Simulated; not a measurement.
# Os8Ho4, PBE: a self-consistent calculation at fixed positions

Program: an electronic-structure code (development build), plane waves with its own PAW datasets. The cell is a known structure type with other elements put in, at an estimated volume. It was generated, and needn't be a real material.

## Input

Lengths are in Å, energies in eV and positions fractional. Keys for the starting density, mixing and convergence are left out.

```yaml
crystal:
  lattice:
    - [5.206237, 0.0, 0.0]
    - [-2.603119, 4.508735, 0.0]
    - [0.0, 0.0, 8.650634]
  atoms:
    - { symbol: Os, position: [0.0, 0.0, 0.0] }
    - { symbol: Os, position: [0.0, 0.0, 0.5] }
    - { symbol: Os, position: [0.833, 0.666, 0.25] }
    - { symbol: Os, position: [0.167, 0.833, 0.75] }
    - { symbol: Os, position: [0.334, 0.167, 0.25] }
    - { symbol: Os, position: [0.167, 0.334, 0.75] }
    - { symbol: Os, position: [0.833, 0.167, 0.25] }
    - { symbol: Os, position: [0.666, 0.833, 0.75] }
    - { symbol: Ho, position: [0.3333, 0.6667, 0.063] }
    - { symbol: Ho, position: [0.6666, 0.3333, 0.563] }
    - { symbol: Ho, position: [0.3333, 0.6667, 0.437] }
    - { symbol: Ho, position: [0.6667, 0.3334, 0.937] }
kpoints:
  mp_grid: { grid: [4, 4, 2], shift: [0.0, 0.0, 0.5] }
magnetization:
  spin_polarized: false
scf:
  occupations: { method: fermi_dirac }
  lower_state_search: "off"
hamiltonian:
  pseudopotentials: { kind: paw }
  xc: pbe
basis:
  ecutwfc: 420
```

## Result

- Free energy: -136346.4231 eV per cell, -11362.2019 eV per atom (its zero depends on the PAW datasets)
- Energy extrapolated to zero smearing: -136345.2029 eV per cell
- Valence electrons: 212
- k-points at the start of the run: 10
- Spin: not polarised

Electrons near each atom are the smooth valence density's integral over a sphere (radii in Å: Os 1.40, Ho 1.40). The spheres may overlap, only waves up to 11 Å⁻¹ are summed, and the values aren't ionic charges.

| Atom | Electrons |
|---|---|
| Os 1 | 15.12 |
| Os 2 | 15.12 |
| Os 3 | 15.15 |
| Os 4 | 15.15 |
| Os 5 | 15.15 |
| Os 6 | 15.15 |
| Os 7 | 15.15 |
| Os 8 | 15.15 |
| Ho 9 | 19.18 |
| Ho 10 | 19.18 |
| Ho 11 | 19.18 |
| Ho 12 | 19.18 |

Long-wave Fourier components of the smooth valence density, as its integral over the cell times exp(-iG·r), in electrons:

| h k l | d, Å | Re | Im |
|---|---|---|---|
| 0 1 0 | 4.509 | 2.87 | 0.01 |
| 1 0 0 | 4.509 | 2.87 | -0.01 |
| 1 -1 0 | 4.509 | 2.86 | -0.01 |
| 0 0 2 | 4.325 | -1.37 | 0.00 |
| 0 1 1 | 3.998 | 1.48 | 0.00 |
| 0 1 -1 | 3.998 | -1.49 | 0.01 |
| 1 0 1 | 3.998 | -1.48 | 0.00 |
| 1 0 -1 | 3.998 | 1.49 | 0.01 |
| 1 -1 1 | 3.998 | 1.48 | 0.01 |
| 1 -1 -1 | 3.998 | -1.48 | -0.01 |
| 0 1 2 | 3.121 | -9.92 | 0.00 |
| 0 1 -2 | 3.121 | -9.91 | 0.01 |
| 1 0 2 | 3.121 | -9.92 | 0.00 |
| 1 0 -2 | 3.121 | -9.91 | -0.01 |

This state isn't known to be the ground state.
